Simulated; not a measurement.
# Bi4Na12, r2SCAN: a self-consistent calculation at fixed positions

Program: an electronic-structure code (development build), plane waves with its own PAW datasets. The cell is a slab in vacuum. It was generated, and needn't be a real material.

## Input

Lengths are in Å, energies in eV and positions fractional. Keys for the starting density, mixing and convergence are left out.

```yaml
crystal:
  lattice:
    - [5.378566, 0.0, 0.0]
    - [-0.505735, -9.438628, 0.0]
    - [0.0, 0.0, 19.180215]
  atoms:
    - { symbol: Bi, position: [0.246508, 0.237219, 0.03929] }
    - { symbol: Bi, position: [0.749127, 0.266613, 0.293737] }
    - { symbol: Bi, position: [0.26589, 0.757326, 0.214689] }
    - { symbol: Bi, position: [0.747109, 0.760937, 0.459272] }
    - { symbol: Na, position: [0.759791, 0.255687, 0.12539] }
    - { symbol: Na, position: [0.236495, 0.268266, 0.370709] }
    - { symbol: Na, position: [0.745686, 0.747064, 0.126807] }
    - { symbol: Na, position: [0.222503, 0.7619, 0.375897] }
    - { symbol: Na, position: [0.236663, 0.594465, 0.04283] }
    - { symbol: Na, position: [0.753857, 0.587355, 0.293157] }
    - { symbol: Na, position: [0.217639, 0.095681, 0.209198] }
    - { symbol: Na, position: [0.717534, 0.113192, 0.455911] }
    - { symbol: Na, position: [0.226767, 0.908036, 0.036851] }
    - { symbol: Na, position: [0.743047, 0.921768, 0.28867] }
    - { symbol: Na, position: [0.241454, 0.424796, 0.20942] }
    - { symbol: Na, position: [0.739267, 0.432608, 0.451033] }
kpoints:
  mp_grid: { grid: [4, 2, 1], shift: [0.5, 0.5, 0.0] }
magnetization:
  spin_polarized: false
scf:
  occupations: { method: methfessel_paxton, width: 0.0193 }
  lower_state_search: "off"
hamiltonian:
  pseudopotentials: { kind: paw }
  xc: r2scan
basis:
  ecutwfc: 500
```

## Result

- Free energy: -67510.1210 eV per cell, -4219.3826 eV per atom (its zero depends on the PAW datasets)
- Energy extrapolated to zero smearing: -67510.1210 eV per cell
- Valence electrons: 168
- k-points at the start of the run: 4
- Spin: not polarised

Electrons near each atom are the smooth valence density's integral over a sphere (radii in Å: Bi 1.40, Na 1.40). The spheres may overlap, only waves up to 11 Å⁻¹ are summed, and the values aren't ionic charges.

| Atom | Electrons |
|---|---|
| Bi 1 | 12.83 |
| Bi 2 | 12.96 |
| Bi 3 | 12.94 |
| Bi 4 | 12.84 |
| Na 5 | 8.26 |
| Na 6 | 8.27 |
| Na 7 | 8.24 |
| Na 8 | 8.29 |
| Na 9 | 8.19 |
| Na 10 | 8.26 |
| Na 11 | 8.23 |
| Na 12 | 8.19 |
| Na 13 | 8.21 |
| Na 14 | 8.23 |
| Na 15 | 8.24 |
| Na 16 | 8.23 |

Long-wave Fourier components of the smooth valence density, as its integral over the cell times exp(-iG·r), in electrons:

| h k l | d, Å | Re | Im |
|---|---|---|---|
| 0 0 1 | 19.180 | -0.50 | -105 |
| 0 0 2 | 9.590 | -1.37 | 2.79 |
| 0 1 0 | 9.439 | -1.07 | 0.27 |
| 0 1 1 | 8.469 | 1.71 | -5.61 |
| 0 1 -1 | 8.469 | 2.12 | -9.44 |
| 0 1 2 | 6.727 | 2.86 | -1.14 |
| 0 1 -2 | 6.727 | 1.14 | 2.00 |
| 0 0 3 | 6.393 | 3.43 | -21.5 |
| 1 0 0 | 5.371 | 2.60 | 0.30 |
| 0 1 3 | 5.293 | -1.13 | -11.4 |
| 0 1 -3 | 5.293 | 0.71 | -12.9 |
| 1 0 1 | 5.172 | 4.10 | -47.0 |
| 1 0 -1 | 5.172 | 2.47 | -43.0 |
| 0 0 4 | 4.795 | 23.8 | -0.20 |

This state isn't known to be the ground state.
